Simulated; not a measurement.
# Sn4Nd4Ni4, PBE: a self-consistent calculation at fixed positions

Program: an electronic-structure code (development build), plane waves with its own PAW datasets. The cell matches entry 1522792 of the Crystallography Open Database, at 1.033 times its volume per atom.

## Input

Lengths are in Å, energies in eV and positions fractional. Keys for the starting density, mixing and convergence are left out.

```yaml
crystal:
  lattice:
    - [7.405483, 0.0, 0.0]
    - [0.0, 4.564609, 0.0]
    - [0.0, 0.0, 7.809878]
  atoms:
    - { symbol: Sn, position: [0.301, 0.25, 0.41] }
    - { symbol: Sn, position: [0.199, 0.75, 0.91] }
    - { symbol: Sn, position: [0.801, 0.25, 0.09] }
    - { symbol: Sn, position: [0.699, 0.75, 0.59] }
    - { symbol: Nd, position: [0.0, 0.25, 0.7] }
    - { symbol: Nd, position: [0.5, 0.75, 0.2] }
    - { symbol: Nd, position: [0.5, 0.25, 0.8] }
    - { symbol: Nd, position: [0.0, 0.75, 0.3] }
    - { symbol: Ni, position: [0.199, 0.25, 0.09] }
    - { symbol: Ni, position: [0.301, 0.75, 0.59] }
    - { symbol: Ni, position: [0.699, 0.25, 0.41] }
    - { symbol: Ni, position: [0.801, 0.75, 0.91] }
kpoints:
  mp_grid: { grid: [3, 4, 3], shift: [0.5, 0.5, 0.0] }
magnetization:
  spin_polarized: false
scf:
  occupations: { method: fermi_dirac }
  lower_state_search: "off"
hamiltonian:
  pseudopotentials: { kind: paw }
  xc: pbe
basis:
  ecutwfc: 420
```

## Result

- Free energy: -76780.6628 eV per cell, -6398.3886 eV per atom (its zero depends on the PAW datasets)
- Energy extrapolated to zero smearing: -76779.4849 eV per cell
- Valence electrons: 184
- k-points at the start of the run: 8
- Spin: not polarised

Electrons near each atom are the smooth valence density's integral over a sphere (radii in Å: Sn 1.40, Nd 1.40, Ni 1.38). The spheres may overlap, only waves up to 11 Å⁻¹ are summed, and the values aren't ionic charges.

| Atom | Electrons |
|---|---|
| Sn 1 | 12.43 |
| Sn 2 | 12.43 |
| Sn 3 | 12.43 |
| Sn 4 | 12.43 |
| Nd 5 | 11.53 |
| Nd 6 | 11.53 |
| Nd 7 | 11.53 |
| Nd 8 | 11.53 |
| Ni 9 | 17.49 |
| Ni 10 | 17.49 |
| Ni 11 | 17.49 |
| Ni 12 | 17.49 |

Long-wave Fourier components of the smooth valence density, as its integral over the cell times exp(-iG·r), in electrons:

| h k l | d, Å | Re | Im |
|---|---|---|---|
| 1 0 1 | 5.374 | 16.6 | 0.00 |
| 1 0 -1 | 5.374 | 16.6 | 0.00 |
| 0 1 1 | 3.941 | -21.1 | 0.00 |
| 0 1 -1 | 3.941 | 21.1 | 0.00 |
| 0 0 2 | 3.905 | 14.8 | 0.00 |
| 2 0 0 | 3.703 | -45.8 | 0.00 |
| 1 1 1 | 3.479 | -17.2 | 0.00 |
| 1 1 -1 | 3.479 | -17.2 | 0.00 |
| 1 -1 1 | 3.479 | 17.2 | 0.00 |
| 1 -1 -1 | 3.479 | 17.2 | 0.00 |
| 1 0 2 | 3.454 | -18.4 | 0.00 |
| 1 0 -2 | 3.454 | 18.4 | 0.00 |
| 2 0 1 | 3.346 | -6.84 | 0.00 |
| 2 0 -1 | 3.346 | 6.84 | 0.00 |

This state isn't known to be the ground state.
